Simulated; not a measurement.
# LiRhCl6, a composed functional: a self-consistent calculation at fixed positions

Program: an electronic-structure code (development build), plane waves with its own PAW datasets. The cell is a known structure type with other elements put in, at an estimated volume. It was generated, and needn't be a real material.

## Input

Lengths are in Å, energies in eV and positions fractional. Keys for the starting density, mixing and convergence are left out.

```yaml
crystal:
  lattice:
    - [3.16966676, 5.49001922, 0.0]
    - [-3.16966676, 5.49001922, 0.0]
    - [0.0, -3.66001248, 5.70721578]
  atoms:
    - { symbol: Li, position: [0.5, 0.5, 0.5] }
    - { symbol: Rh, position: [0.0, 0.0, 0.0] }
    - { symbol: Cl, position: [0.2352, 0.8902, 0.7615] }
    - { symbol: Cl, position: [0.6361, 0.2352, 0.7615] }
    - { symbol: Cl, position: [0.8902, 0.6361, 0.7615] }
    - { symbol: Cl, position: [0.7648, 0.1098, 0.2385] }
    - { symbol: Cl, position: [0.3639, 0.7648, 0.2385] }
    - { symbol: Cl, position: [0.1098, 0.3639, 0.2385] }
kpoints:
  mp_grid: { grid: [4, 4, 3], shift: [0.0, 0.0, 0.0] }
magnetization:
  spin_polarized: false
scf:
  occupations: { method: tetrahedron }
  lower_state_search: "off"
hamiltonian:
  pseudopotentials: { kind: paw }
  xc: { exchange: r2scan, correlation: pbesol }
basis:
  ecutwfc: 500
```

## Result

- Free energy: -13154.1238 eV per cell, -1644.2655 eV per atom (its zero depends on the PAW datasets)
- Valence electrons: 62
- k-points at the start of the run: 26
- Spin: not polarised

Electrons near each atom are the smooth valence density's integral over a sphere (radii in Å: Li 1.40, Rh 1.40, Cl 1.28). The spheres may overlap, only waves up to 11 Å⁻¹ are summed, and the values aren't ionic charges.

| Atom | Electrons |
|---|---|
| Li 1 | 2.55 |
| Rh 2 | 16.18 |
| Cl 3 | 6.16 |
| Cl 4 | 6.16 |
| Cl 5 | 6.16 |
| Cl 6 | 6.16 |
| Cl 7 | 6.16 |
| Cl 8 | 6.16 |

Long-wave Fourier components of the smooth valence density, as its integral over the cell times exp(-iG·r), in electrons:

| h k l | d, Å | Re | Im |
|---|---|---|---|
| 0 0 1 | 5.707 | 14.7 | 0.00 |
| 1 1 -1 | 5.228 | 14.1 | 0.00 |
| 0 1 0 | 5.228 | 14.1 | 0.00 |
| 1 0 0 | 5.228 | 14.1 | 0.00 |
| 0 1 -1 | 4.621 | 19.8 | 0.00 |
| 1 1 0 | 4.621 | 19.8 | 0.00 |
| 1 0 -1 | 4.621 | 19.8 | 0.00 |
| 1 1 -2 | 3.376 | 10.2 | 0.00 |
| 0 1 1 | 3.376 | 10.2 | 0.00 |
| 1 0 1 | 3.376 | 10.2 | 0.00 |
| 1 2 -1 | 3.170 | 2.36 | 0.00 |
| 2 1 -1 | 3.170 | 2.36 | 0.00 |
| 1 -1 0 | 3.170 | 2.36 | 0.00 |
| 0 1 -2 | 2.905 | 7.43 | 0.00 |

This state isn't known to be the ground state.
